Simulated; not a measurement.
# Os4Si2N8, a composed functional: a self-consistent calculation at fixed positions

Program: an electronic-structure code (development build), plane waves with its own PAW datasets. The cell is a known structure type with other elements put in, at an estimated volume. It was generated, and needn't be a real material.

## Input

Lengths are in Å, energies in eV and positions fractional. Keys for the starting density, mixing and convergence are left out.

```yaml
crystal:
  lattice:
    - [0.0, 4.24571673, 4.24571673]
    - [4.24571673, 0.0, 4.24571673]
    - [4.24571673, 4.24571673, 0.0]
  atoms:
    - { symbol: Os, position: [0.625, 0.625, 0.625] }
    - { symbol: Os, position: [0.125, 0.625, 0.625] }
    - { symbol: Os, position: [0.625, 0.625, 0.125] }
    - { symbol: Os, position: [0.625, 0.125, 0.625] }
    - { symbol: Si, position: [0.0, 0.0, 0.0] }
    - { symbol: Si, position: [0.25, 0.25, 0.25] }
    - { symbol: "N", position: [0.368, 0.368, 0.368] }
    - { symbol: "N", position: [0.354, 0.882, 0.882] }
    - { symbol: "N", position: [0.368, 0.368, 0.896] }
    - { symbol: "N", position: [0.882, 0.354, 0.882] }
    - { symbol: "N", position: [0.896, 0.368, 0.368] }
    - { symbol: "N", position: [0.882, 0.882, 0.882] }
    - { symbol: "N", position: [0.368, 0.896, 0.368] }
    - { symbol: "N", position: [0.882, 0.882, 0.354] }
kpoints:
  mp_grid: { grid: [4, 4, 4], shift: [0.0, 0.0, 0.0] }
magnetization:
  spin_polarized: false
scf:
  occupations: { method: fermi_dirac }
  lower_state_search: "off"
hamiltonian:
  pseudopotentials: { kind: paw }
  xc: { exchange: pbe, correlation: lyp }
basis:
  ecutwfc: 420
```

## Result

- Free energy: -49829.2817 eV per cell, -3559.2344 eV per atom (its zero depends on the PAW datasets)
- Energy extrapolated to zero smearing: -49829.1204 eV per cell
- Valence electrons: 112
- k-points at the start of the run: 8
- Spin: not polarised

Electrons near each atom are the smooth valence density's integral over a sphere (radii in Å: Os 1.40, Si 1.40, N 1.02). The spheres may overlap, only waves up to 11 Å⁻¹ are summed, and the values aren't ionic charges.

| Atom | Electrons |
|---|---|
| Os 1 | 14.82 |
| Os 2 | 14.82 |
| Os 3 | 14.82 |
| Os 4 | 14.82 |
| Si 5 | 5.60 |
| Si 6 | 5.60 |
| N 7 | 5.03 |
| N 8 | 5.03 |
| N 9 | 5.03 |
| N 10 | 5.03 |
| N 11 | 5.03 |
| N 12 | 5.03 |
| N 13 | 5.03 |
| N 14 | 5.03 |

Long-wave Fourier components of the smooth valence density, as its integral over the cell times exp(-iG·r), in electrons:

| h k l | d, Å | Re | Im |
|---|---|---|---|
| 0 0 1 | 4.902 | -13.8 | 13.8 |
| 0 1 0 | 4.902 | -13.8 | 13.8 |
| 1 0 0 | 4.902 | -13.8 | 13.8 |
| 1 1 1 | 4.902 | -13.8 | -13.8 |
| 0 1 -1 | 3.002 | 2.11 | 0.00 |
| 1 0 -1 | 3.002 | 2.11 | 0.00 |
| 1 1 2 | 3.002 | 2.11 | 0.00 |
| 1 2 1 | 3.002 | 2.11 | 0.00 |
| 1 -1 0 | 3.002 | 2.11 | 0.00 |
| 2 1 1 | 3.002 | 2.11 | 0.00 |
| 0 1 2 | 2.560 | 11.6 | 11.6 |
| 0 2 1 | 2.560 | 11.6 | 11.6 |
| 1 0 2 | 2.560 | 11.6 | 11.6 |
| 1 1 -1 | 2.560 | 11.6 | -11.6 |

This state isn't known to be the ground state.
